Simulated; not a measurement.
# S4RuSnCd, PBE: a self-consistent calculation at fixed positions

Program: an electronic-structure code (development build), plane waves with its own PAW datasets. The cell is a known structure type with other elements put in, then strained and with its atoms displaced. It was generated, and needn't be a real material.

## Input

Lengths are in Å, energies in eV and positions fractional. Keys for the starting density, mixing and convergence are left out.

```yaml
crystal:
  lattice:
    - [3.745512, 0.048387, 0.003406]
    - [-1.830852, 3.20068, 0.010677]
    - [0.01107, 0.046463, 12.238253]
  atoms:
    - { symbol: S, position: [0.000757, 0.01902, 0.337944] }
    - { symbol: S, position: [0.371458, 0.703823, 0.099278] }
    - { symbol: Ru, position: [0.341442, 0.668815, 0.285108] }
    - { symbol: Sn, position: [0.372136, 0.714691, 0.809909] }
    - { symbol: Cd, position: [0.019811, 0.041041, 0.53039] }
    - { symbol: S, position: [0.726699, 0.344365, 0.926314] }
    - { symbol: S, position: [0.392213, 0.72951, 0.612982] }
kpoints:
  mp_grid: { grid: [6, 6, 2], shift: [0.5, 0.0, 0.5] }
magnetization:
  spin_polarized: false
scf:
  occupations: { method: fermi_dirac }
  lower_state_search: "off"
hamiltonian:
  pseudopotentials: { kind: paw }
  xc: pbe
basis:
  ecutwfc: 420
```

## Result

- Free energy: -23764.7758 eV per cell, -3394.9680 eV per atom (its zero depends on the PAW datasets)
- Energy extrapolated to zero smearing: -23764.7117 eV per cell
- Valence electrons: 74
- k-points at the start of the run: 36
- Spin: not polarised

Electrons near each atom are the smooth valence density's integral over a sphere (radii in Å: S 1.32, Ru 1.40, Sn 1.40, Cd 1.40). The spheres may overlap, only waves up to 11 Å⁻¹ are summed, and the values aren't ionic charges.

| Atom | Electrons |
|---|---|
| S 1 | 5.83 |
| S 2 | 5.12 |
| Ru 3 | 15.42 |
| Sn 4 | 12.31 |
| Cd 5 | 19.11 |
| S 6 | 5.22 |
| S 7 | 5.65 |

Long-wave Fourier components of the smooth valence density, as its integral over the cell times exp(-iG·r), in electrons:

| h k l | d, Å | Re | Im |
|---|---|---|---|
| 0 0 1 | 12.238 | -15.0 | -0.90 |
| 0 0 2 | 6.119 | -1.66 | 6.10 |
| 0 0 3 | 4.079 | -9.66 | 16.7 |
| 1 0 0 | 3.275 | 0.54 | -17.8 |
| 0 1 0 | 3.224 | 6.75 | 16.7 |
| 1 -1 0 | 3.202 | 2.26 | 21.4 |
| 1 0 1 | 3.168 | -19.7 | 3.11 |
| 1 0 -1 | 3.160 | -12.6 | 4.02 |
| 0 1 1 | 3.123 | -13.9 | 5.36 |
| 0 1 -1 | 3.112 | -17.8 | -0.10 |
| 1 -1 -1 | 3.100 | -19.8 | -2.33 |
| 1 -1 1 | 3.096 | -14.6 | -3.44 |
| 0 0 4 | 3.059 | 9.23 | -27.3 |
| 1 0 2 | 2.894 | 20.0 | 4.95 |

This state isn't known to be the ground state.
